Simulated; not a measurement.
# I5ClCs2F, LDA: a self-consistent calculation at fixed positions

Program: an electronic-structure code (development build), plane waves with its own PAW datasets. The cell is a crystal's, with a point defect. It was generated, and needn't be a real material.

## Input

Lengths are in Å, energies in eV and positions fractional. Keys for the starting density, mixing and convergence are left out.

```yaml
crystal:
  lattice:
    - [-0.04831, 5.634568, 5.676152]
    - [5.683857, -0.061702, 5.689543]
    - [5.62845, 5.592553, -0.006295]
  atoms:
    - { symbol: I, position: [0.765385, 0.184815, 0.280595] }
    - { symbol: Cl, position: [0.268462, 0.760785, 0.17855] }
    - { symbol: I, position: [0.196437, 0.756858, 0.743368] }
    - { symbol: I, position: [0.807633, 0.225934, 0.752009] }
    - { symbol: I, position: [0.217573, 0.322169, 0.687147] }
    - { symbol: I, position: [0.810976, 0.760426, 0.184598] }
    - { symbol: Cs, position: [0.255782, 0.250301, 0.279308] }
    - { symbol: Cs, position: [0.812349, 0.680352, 0.695442] }
    - { symbol: F, position: [0.960986, 0.083512, 0.975876] }
kpoints:
  mp_grid: { grid: [3, 3, 3], shift: [0.0, 0.0, 0.5] }
magnetization:
  spin_polarized: false
scf:
  occupations: { method: gaussian, width: 0.0225 }
  lower_state_search: "off"
hamiltonian:
  pseudopotentials: { kind: paw }
  xc: lda
total_charge: 1
basis:
  ecutwfc: 420
```

## Result

- Free energy: -49631.4331 eV per cell, -5514.6037 eV per atom (its zero depends on the PAW datasets)
- Energy extrapolated to zero smearing: -49631.4299 eV per cell
- Valence electrons: 116
- k-points at the start of the run: 14
- Spin: not polarised

Electrons near each atom are the smooth valence density's integral over a sphere (radii in Å: I 1.40, Cl 1.28, Cs 1.40, F 0.96). The spheres may overlap, only waves up to 11 Å⁻¹ are summed, and the values aren't ionic charges.

| Atom | Electrons |
|---|---|
| I 1 | 14.85 |
| Cl 2 | 5.95 |
| I 3 | 14.88 |
| I 4 | 14.90 |
| I 5 | 14.94 |
| I 6 | 14.87 |
| Cs 7 | 6.66 |
| Cs 8 | 6.69 |
| F 9 | 6.56 |

Long-wave Fourier components of the smooth valence density, as its integral over the cell times exp(-iG·r), in electrons:

| h k l | d, Å | Re | Im |
|---|---|---|---|
| 0 1 0 | 6.598 | 6.47 | -9.79 |
| 1 0 0 | 6.577 | 28.4 | 8.80 |
| 0 0 1 | 6.512 | 2.60 | 10.4 |
| 1 1 1 | 6.502 | 15.2 | 7.33 |
| 1 1 0 | 5.686 | 13.8 | 12.4 |
| 0 1 1 | 5.680 | 14.4 | -0.52 |
| 1 0 1 | 5.644 | 27.8 | 17.2 |
| 1 -1 0 | 4.040 | -4.11 | 12.0 |
| 1 2 1 | 4.021 | -17.1 | -6.02 |
| 1 0 -1 | 4.016 | -15.4 | -2.31 |
| 0 1 -1 | 4.013 | 0.92 | 18.7 |
| 2 1 1 | 3.999 | -0.86 | 14.4 |
| 1 1 2 | 3.967 | -3.62 | 8.32 |
| 0 2 1 | 3.443 | -5.95 | -9.85 |

This state isn't known to be the ground state.
